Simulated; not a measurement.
# Sb2Ni2Mn2, r2SCAN: a self-consistent calculation at fixed positions

Program: an electronic-structure code (development build), plane waves with its own PAW datasets. The cell is strained, with displaced atoms. It was generated, and needn't be a real material.

## Input

Lengths are in Å, energies in eV and positions fractional. Keys for the starting density, mixing and convergence are left out.

```yaml
crystal:
  lattice:
    - [-3.112532, 0.062035, 3.087302]
    - [3.041579, -0.15527, 3.016349]
    - [-0.217305, 6.00087, -0.093235]
  atoms:
    - { symbol: Sb, position: [0.980676, 0.96608, 0.005188] }
    - { symbol: Sb, position: [0.477787, 0.497032, 0.487858] }
    - { symbol: Ni, position: [0.975008, 0.995991, 0.530734] }
    - { symbol: Ni, position: [0.506205, 0.460193, 0.990012] }
    - { symbol: Mn, position: [0.995224, 0.483935, 0.240458] }
    - { symbol: Mn, position: [0.501881, 0.992368, 0.79594] }
kpoints:
  mp_grid: { grid: [4, 4, 3], shift: [0.5, 0.0, 0.0] }
magnetization:
  spin_polarized: false
scf:
  occupations: { method: fermi_dirac }
  lower_state_search: "off"
hamiltonian:
  pseudopotentials: { kind: paw }
  xc: r2scan
basis:
  ecutwfc: 500
```

## Result

- Free energy: -32492.6359 eV per cell, -5415.4393 eV per atom (its zero depends on the PAW datasets)
- Energy extrapolated to zero smearing: -32492.4445 eV per cell
- Valence electrons: 96
- k-points at the start of the run: 24
- Spin: not polarised

Electrons near each atom are the smooth valence density's integral over a sphere (radii in Å: Sb 1.40, Ni 1.38, Mn 1.40). The spheres may overlap, only waves up to 11 Å⁻¹ are summed, and the values aren't ionic charges.

| Atom | Electrons |
|---|---|
| Sb 1 | 13.30 |
| Sb 2 | 13.09 |
| Ni 3 | 17.28 |
| Ni 4 | 17.51 |
| Mn 5 | 14.56 |
| Mn 6 | 14.68 |

Long-wave Fourier components of the smooth valence density, as its integral over the cell times exp(-iG·r), in electrons:

| h k l | d, Å | Re | Im |
|---|---|---|---|
| 0 0 1 | 5.987 | 4.99 | 2.29 |
| 1 0 0 | 4.383 | -0.12 | 3.38 |
| 0 1 0 | 4.275 | 0.29 | -1.94 |
| 0 1 -1 | 3.605 | -4.49 | -26.4 |
| 1 0 1 | 3.585 | -11.7 | -19.1 |
| 1 0 -1 | 3.490 | -11.1 | 20.8 |
| 0 1 1 | 3.365 | -7.68 | 22.4 |
| 1 -1 0 | 3.070 | 23.6 | -0.47 |
| 1 1 0 | 3.050 | 23.3 | 8.00 |
| 0 0 2 | 2.994 | 24.6 | 1.80 |
| 1 -1 1 | 2.816 | -3.54 | -4.23 |
| 1 1 -1 | 2.754 | -2.19 | -1.07 |
| 1 1 1 | 2.683 | -4.87 | 4.28 |
| 1 -1 -1 | 2.656 | -3.53 | -9.49 |

This state isn't known to be the ground state.
